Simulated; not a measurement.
# BrNC7H4, r2SCAN: a self-consistent calculation at fixed positions

Program: an electronic-structure code (development build), plane waves with its own PAW datasets. The cell is strained, with displaced atoms. It was generated, and needn't be a real material.

## Input

Lengths are in Å, energies in eV and positions fractional. Keys for the starting density, mixing and convergence are left out.

```yaml
crystal:
  lattice:
    - [4.681323, 4.265718, 0.018891]
    - [4.820277, -4.420446, 0.082537]
    - [-0.022781, 0.030403, -4.174458]
  atoms:
    - { symbol: Br, position: [0.089803, 0.112363, 0.014613] }
    - { symbol: "N", position: [0.773124, 0.772812, 0.808079] }
    - { symbol: C, position: [0.282453, 0.274347, 0.21518] }
    - { symbol: C, position: [0.487582, 0.198272, 0.29719] }
    - { symbol: C, position: [0.19811, 0.483421, 0.290187] }
    - { symbol: H, position: [0.542776, 0.047215, 0.22371] }
    - { symbol: H, position: [0.041068, 0.541974, 0.227486] }
    - { symbol: C, position: [0.606575, 0.339914, 0.448147] }
    - { symbol: C, position: [0.331541, 0.609989, 0.448364] }
    - { symbol: H, position: [0.769594, 0.266591, 0.516504] }
    - { symbol: H, position: [0.265747, 0.768968, 0.513384] }
    - { symbol: C, position: [0.532641, 0.534575, 0.532518] }
    - { symbol: C, position: [0.660209, 0.669429, 0.688534] }
kpoints:
  mp_grid: { grid: [3, 3, 4], shift: [0.5, 0.5, 0.0] }
magnetization:
  spin_polarized: false
scf:
  occupations: { method: fermi_dirac, width: 0.0178 }
  lower_state_search: "off"
hamiltonian:
  pseudopotentials: { kind: paw }
  xc: r2scan
basis:
  ecutwfc: 500
```

## Result

- Free energy: -5001.4303 eV per cell, -384.7254 eV per atom (its zero depends on the PAW datasets)
- Energy extrapolated to zero smearing: -5001.4303 eV per cell
- Valence electrons: 44
- k-points at the start of the run: 19
- Spin: not polarised

Electrons near each atom are the smooth valence density's integral over a sphere (radii in Å: Br 1.40, N 1.02, C 1.06, H 0.66). The spheres may overlap, only waves up to 11 Å⁻¹ are summed, and the values aren't ionic charges.

| Atom | Electrons |
|---|---|
| Br 1 | 6.25 |
| N 2 | 5.33 |
| C 3 | 4.46 |
| C 4 | 4.75 |
| C 5 | 4.63 |
| H 6 | 0.90 |
| H 7 | 0.89 |
| C 8 | 4.72 |
| C 9 | 4.71 |
| H 10 | 0.82 |
| H 11 | 0.84 |
| C 12 | 5.01 |
| C 13 | 5.09 |

Long-wave Fourier components of the smooth valence density, as its integral over the cell times exp(-iG·r), in electrons:

| h k l | d, Å | Re | Im |
|---|---|---|---|
| 0 1 0 | 6.513 | -7.59 | -3.30 |
| 1 0 0 | 6.308 | -7.26 | -2.74 |
| 1 1 0 | 4.749 | -0.61 | 2.28 |
| 1 -1 0 | 4.341 | 12.3 | 0.63 |
| 0 0 1 | 4.174 | -6.06 | -5.16 |
| 0 1 -1 | 3.549 | 21.0 | -3.46 |
| 1 0 -1 | 3.481 | 20.9 | -2.85 |
| 1 0 1 | 3.480 | -1.18 | 0.65 |
| 0 1 1 | 3.480 | -1.70 | 0.26 |
| 0 2 0 | 3.256 | -4.65 | -6.12 |
| 1 1 -1 | 3.160 | -15.0 | -2.97 |
| 2 0 0 | 3.154 | -3.43 | -5.70 |
| 1 1 1 | 3.111 | -0.48 | -3.15 |
| 1 -1 1 | 3.030 | 3.22 | 6.07 |

This state isn't known to be the ground state.
